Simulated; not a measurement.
# ClLuO4Bi2, r2SCAN: a self-consistent calculation at fixed positions

Program: an electronic-structure code (development build), plane waves with its own PAW datasets. The cell is strained, with displaced atoms. It was generated, and needn't be a real material.

## Input

Lengths are in Å, energies in eV and positions fractional. Keys for the starting density, mixing and convergence are left out.

```yaml
crystal:
  lattice:
    - [3.886758, 0.006839, 0.002801]
    - [0.006839, 3.913177, 0.000862]
    - [0.006487, 0.001997, 9.027615]
  atoms:
    - { symbol: Cl, position: [0.005289, 0.937079, 0.487842] }
    - { symbol: Lu, position: [0.016239, 0.997164, 0.013488] }
    - { symbol: O, position: [0.497036, 0.015202, 0.852453] }
    - { symbol: O, position: [0.091398, 0.516866, 0.862156] }
    - { symbol: O, position: [0.576587, 0.974712, 0.146659] }
    - { symbol: O, position: [0.992866, 0.502367, 0.14292] }
    - { symbol: Bi, position: [0.536701, 0.540266, 0.732287] }
    - { symbol: Bi, position: [0.473257, 0.47113, 0.284908] }
kpoints:
  mp_grid: { grid: [5, 5, 2], shift: [0.5, 0.0, 0.0] }
magnetization:
  spin_polarized: false
scf:
  occupations: { method: fermi_dirac }
  lower_state_search: "off"
hamiltonian:
  pseudopotentials: { kind: paw }
  xc: r2scan
basis:
  ecutwfc: 500
```

## Result

- Free energy: -42929.6600 eV per cell, -5366.2075 eV per atom (its zero depends on the PAW datasets)
- Energy extrapolated to zero smearing: -42929.6600 eV per cell
- Valence electrons: 86
- k-points at the start of the run: 26
- Spin: not polarised

Electrons near each atom are the smooth valence density's integral over a sphere (radii in Å: Cl 1.28, Lu 1.40, O 0.95, Bi 1.40). The spheres may overlap, only waves up to 11 Å⁻¹ are summed, and the values aren't ionic charges.

| Atom | Electrons |
|---|---|
| Cl 1 | 6.20 |
| Lu 2 | 22.99 |
| O 3 | 5.71 |
| O 4 | 5.72 |
| O 5 | 5.71 |
| O 6 | 5.71 |
| Bi 7 | 12.75 |
| Bi 8 | 12.56 |

Long-wave Fourier components of the smooth valence density, as its integral over the cell times exp(-iG·r), in electrons:

| h k l | d, Å | Re | Im |
|---|---|---|---|
| 0 0 1 | 9.028 | 27.1 | -2.32 |
| 0 0 2 | 4.514 | 0.22 | -0.45 |
| 0 1 0 | 3.913 | 4.76 | 3.80 |
| 1 0 0 | 3.887 | 4.78 | -1.79 |
| 0 1 1 | 3.591 | 14.4 | -2.44 |
| 0 1 -1 | 3.590 | 20.5 | 1.11 |
| 1 0 1 | 3.572 | 17.9 | -5.16 |
| 1 0 -1 | 3.568 | 17.1 | 1.15 |
| 0 0 3 | 3.009 | 4.18 | -6.07 |
| 0 1 2 | 2.957 | 34.9 | -3.08 |
| 0 1 -2 | 2.956 | 31.8 | 4.78 |
| 1 0 2 | 2.947 | 40.4 | -7.63 |
| 1 0 -2 | 2.943 | 29.5 | 2.34 |
| 1 1 0 | 2.763 | 16.3 | 3.12 |

This state isn't known to be the ground state.
